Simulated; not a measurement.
# Ta2Cd2Br2S4, a composed functional: a self-consistent calculation at fixed positions

Program: an electronic-structure code (development build), plane waves with its own PAW datasets. The cell is a known structure type with other elements put in, at an estimated volume. It was generated, and needn't be a real material.

## Input

Lengths are in Å, energies in eV and positions fractional. Keys for the starting density, mixing and convergence are left out.

```yaml
crystal:
  lattice:
    - [0.0, 3.816078, 0.0]
    - [6.171641, -1.908039, 0.0]
    - [0.17023, 0.0, -9.114387]
  atoms:
    - { symbol: Ta, position: [0.28313, 0.56626, 0.30409] }
    - { symbol: Ta, position: [0.71687, 0.43374, 0.69591] }
    - { symbol: Cd, position: [0.0, 0.0, 0.5] }
    - { symbol: Cd, position: [0.0, 0.0, 0.0] }
    - { symbol: Br, position: [0.63792, 0.27584, 0.0724] }
    - { symbol: Br, position: [0.36208, 0.72416, 0.9276] }
    - { symbol: S, position: [0.9196, 0.8392, 0.2559] }
    - { symbol: S, position: [0.0804, 0.1608, 0.7441] }
    - { symbol: S, position: [0.3567, 0.7134, 0.5534] }
    - { symbol: S, position: [0.6433, 0.2866, 0.4466] }
kpoints:
  mp_grid: { grid: [5, 3, 2], shift: [0.5, 0.5, 0.5] }
magnetization:
  spin_polarized: false
scf:
  occupations: { method: fermi_dirac, width: 0.0259 }
  lower_state_search: "off"
hamiltonian:
  pseudopotentials: { kind: paw }
  xc: { exchange: b88, correlation: pbe }
basis:
  ecutwfc: 420
```

## Result

- Free energy: -45697.7104 eV per cell, -4569.7710 eV per atom (its zero depends on the PAW datasets)
- Energy extrapolated to zero smearing: -45697.6981 eV per cell
- Valence electrons: 104
- k-points at the start of the run: 15
- Spin: not polarised

Electrons near each atom are the smooth valence density's integral over a sphere (radii in Å: Ta 1.40, Cd 1.40, Br 1.40, S 1.32). The spheres may overlap, only waves up to 11 Å⁻¹ are summed, and the values aren't ionic charges.

| Atom | Electrons |
|---|---|
| Ta 1 | 10.89 |
| Ta 2 | 10.89 |
| Cd 3 | 18.88 |
| Cd 4 | 18.86 |
| Br 5 | 6.13 |
| Br 6 | 6.13 |
| S 7 | 5.46 |
| S 8 | 5.46 |
| S 9 | 5.40 |
| S 10 | 5.40 |

Long-wave Fourier components of the smooth valence density, as its integral over the cell times exp(-iG·r), in electrons:

| h k l | d, Å | Re | Im |
|---|---|---|---|
| 0 0 1 | 9.114 | -7.32 | 0.00 |
| 0 1 0 | 6.171 | 17.4 | 0.00 |
| 0 1 1 | 5.155 | 14.3 | 0.00 |
| 0 1 -1 | 5.066 | -1.58 | 0.00 |
| 0 0 2 | 4.557 | 22.6 | 0.00 |
| 0 1 2 | 3.699 | 29.3 | 0.00 |
| 1 0 0 | 3.646 | 23.5 | 0.00 |
| 1 -1 0 | 3.646 | 23.5 | 0.00 |
| 0 1 -2 | 3.634 | 41.6 | 0.00 |
| 1 0 1 | 3.392 | -6.04 | 0.00 |
| 1 -1 -1 | 3.392 | -6.04 | 0.00 |
| 1 0 -1 | 3.379 | 6.93 | 0.00 |
| 1 -1 1 | 3.379 | 6.93 | 0.00 |
| 0 2 0 | 3.085 | 23.0 | 0.00 |

This state isn't known to be the ground state.
